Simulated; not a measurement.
# Nd2Ir2Si2, r2SCAN: a self-consistent calculation at fixed positions

Program: an electronic-structure code (development build), plane waves with its own PAW datasets. The cell is a known structure type with other elements put in, at an estimated volume. It was generated, and needn't be a real material.

## Input

Lengths are in Å, energies in eV and positions fractional. Keys for the starting density, mixing and convergence are left out.

```yaml
crystal:
  lattice:
    - [4.226329, 0.0, 0.0]
    - [-2.113165, 3.660112, 0.0]
    - [0.0, 0.0, 7.852339]
  atoms:
    - { symbol: Nd, position: [0.0, 0.0, 0.0] }
    - { symbol: Nd, position: [0.0, 0.0, 0.5] }
    - { symbol: Ir, position: [0.3333, 0.6667, 0.25] }
    - { symbol: Ir, position: [0.6666, 0.3333, 0.75] }
    - { symbol: Si, position: [0.3333, 0.6667, 0.75] }
    - { symbol: Si, position: [0.6666, 0.3333, 0.25] }
kpoints:
  mp_grid: { grid: [5, 5, 3], shift: [0.0, 0.0, 0.0] }
magnetization:
  spin_polarized: false
scf:
  occupations: { method: fermi_dirac }
  lower_state_search: standard
hamiltonian:
  pseudopotentials: { kind: paw }
  xc: r2scan
basis:
  ecutwfc: 500
```

## Result

- Free energy: -39866.7514 eV per cell, -6644.4586 eV per atom (its zero depends on the PAW datasets)
- Energy extrapolated to zero smearing: -39866.4444 eV per cell
- Valence electrons: 70
- k-points at the start of the run: 18
- Spin: not polarised

Electrons near each atom are the smooth valence density's integral over a sphere (radii in Å: Nd 1.40, Ir 1.40, Si 1.40). The spheres may overlap, only waves up to 11 Å⁻¹ are summed, and the values aren't ionic charges.

| Atom | Electrons |
|---|---|
| Nd 1 | 11.53 |
| Nd 2 | 11.53 |
| Ir 3 | 16.15 |
| Ir 4 | 16.15 |
| Si 5 | 3.67 |
| Si 6 | 3.67 |

Long-wave Fourier components of the smooth valence density, as the integral over the cell of the density times exp(-iG·r), in electrons:

| h k l | d, Å | Re | Im |
|---|---|---|---|
| 0 0 2 | 3.926 | -11.4 | 0.00 |
| 0 1 0 | 3.660 | 2.73 | 0.00 |
| 1 0 0 | 3.660 | 2.72 | 0.00 |
| 1 -1 0 | 3.660 | 2.72 | 0.00 |
| 0 1 1 | 3.317 | 16.6 | 0.00 |
| 0 1 -1 | 3.317 | -16.6 | 0.00 |
| 1 0 1 | 3.317 | -16.6 | -0.01 |
| 1 0 -1 | 3.317 | 16.6 | 0.01 |
| 1 -1 1 | 3.317 | 16.6 | 0.01 |
| 1 -1 -1 | 3.317 | -16.6 | -0.01 |
| 0 1 2 | 2.677 | 20.6 | 0.00 |
| 0 1 -2 | 2.677 | 20.6 | 0.00 |
| 1 0 2 | 2.677 | 20.6 | 0.00 |
| 1 0 -2 | 2.677 | 20.6 | 0.00 |

This state isn't known to be the ground state. Spin polarisation was switched off, and a magnetic state may lie much lower.
